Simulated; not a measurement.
# Cd2Sb2Zn, r2SCAN: a self-consistent calculation at fixed positions

Program: an electronic-structure code (development build), plane waves with its own PAW datasets. The cell is a known structure type with other elements put in, then strained and with its atoms displaced. It was generated, and needn't be a real material.

## Input

Lengths are in Å, energies in eV and positions fractional. Keys for the starting density, mixing and convergence are left out.

```yaml
crystal:
  lattice:
    - [2.274451, 3.941765, 0.004408]
    - [-2.282098, 3.94618, 0.005851]
    - [-0.002357, 0.009679, 7.433784]
  atoms:
    - { symbol: Cd, position: [0.368546, 0.311176, 0.621946] }
    - { symbol: Cd, position: [0.663693, 0.694141, 0.363988] }
    - { symbol: Sb, position: [0.328379, 0.300519, 0.261813] }
    - { symbol: Sb, position: [0.680473, 0.668601, 0.770315] }
    - { symbol: Zn, position: [0.001239, 0.989816, 0.99698] }
kpoints:
  mp_grid: { grid: [5, 5, 3], shift: [0.0, 0.5, 0.5] }
magnetization:
  spin_polarized: false
scf:
  occupations: { method: fermi_dirac }
  lower_state_search: "off"
hamiltonian:
  pseudopotentials: { kind: paw }
  xc: r2scan
basis:
  ecutwfc: 500
```

## Result

- Free energy: -32859.2471 eV per cell, -6571.8494 eV per atom (its zero depends on the PAW datasets)
- Energy extrapolated to zero smearing: -32859.2151 eV per cell
- Valence electrons: 82
- k-points at the start of the run: 38
- Spin: not polarised

Electrons near each atom are the smooth valence density's integral over a sphere (radii in Å: Cd 1.40, Sb 1.40, Zn 1.40). The spheres may overlap, only waves up to 11 Å⁻¹ are summed, and the values aren't ionic charges.

| Atom | Electrons |
|---|---|
| Cd 1 | 18.83 |
| Cd 2 | 18.88 |
| Sb 3 | 13.27 |
| Sb 4 | 13.14 |
| Zn 5 | 10.80 |

Long-wave Fourier components of the smooth valence density, as its integral over the cell times exp(-iG·r), in electrons:

| h k l | d, Å | Re | Im |
|---|---|---|---|
| 0 0 1 | 7.434 | -13.6 | -0.98 |
| 0 1 0 | 3.949 | -10.4 | -0.07 |
| 1 1 0 | 3.944 | -20.7 | 1.55 |
| 1 0 0 | 3.942 | -18.8 | 2.06 |
| 0 0 2 | 3.717 | -12.6 | 4.41 |
| 0 1 1 | 3.490 | 17.7 | 1.59 |
| 1 1 1 | 3.488 | 16.8 | 0.76 |
| 0 1 -1 | 3.485 | 14.1 | 4.71 |
| 1 0 1 | 3.484 | 20.3 | 0.78 |
| 1 0 -1 | 3.482 | 21.7 | 1.74 |
| 1 1 -1 | 3.480 | 22.0 | -6.99 |
| 0 1 2 | 2.709 | -9.19 | -1.42 |
| 1 1 2 | 2.708 | 40.5 | -1.35 |
| 1 0 2 | 2.705 | -4.95 | -0.98 |

This state isn't known to be the ground state.
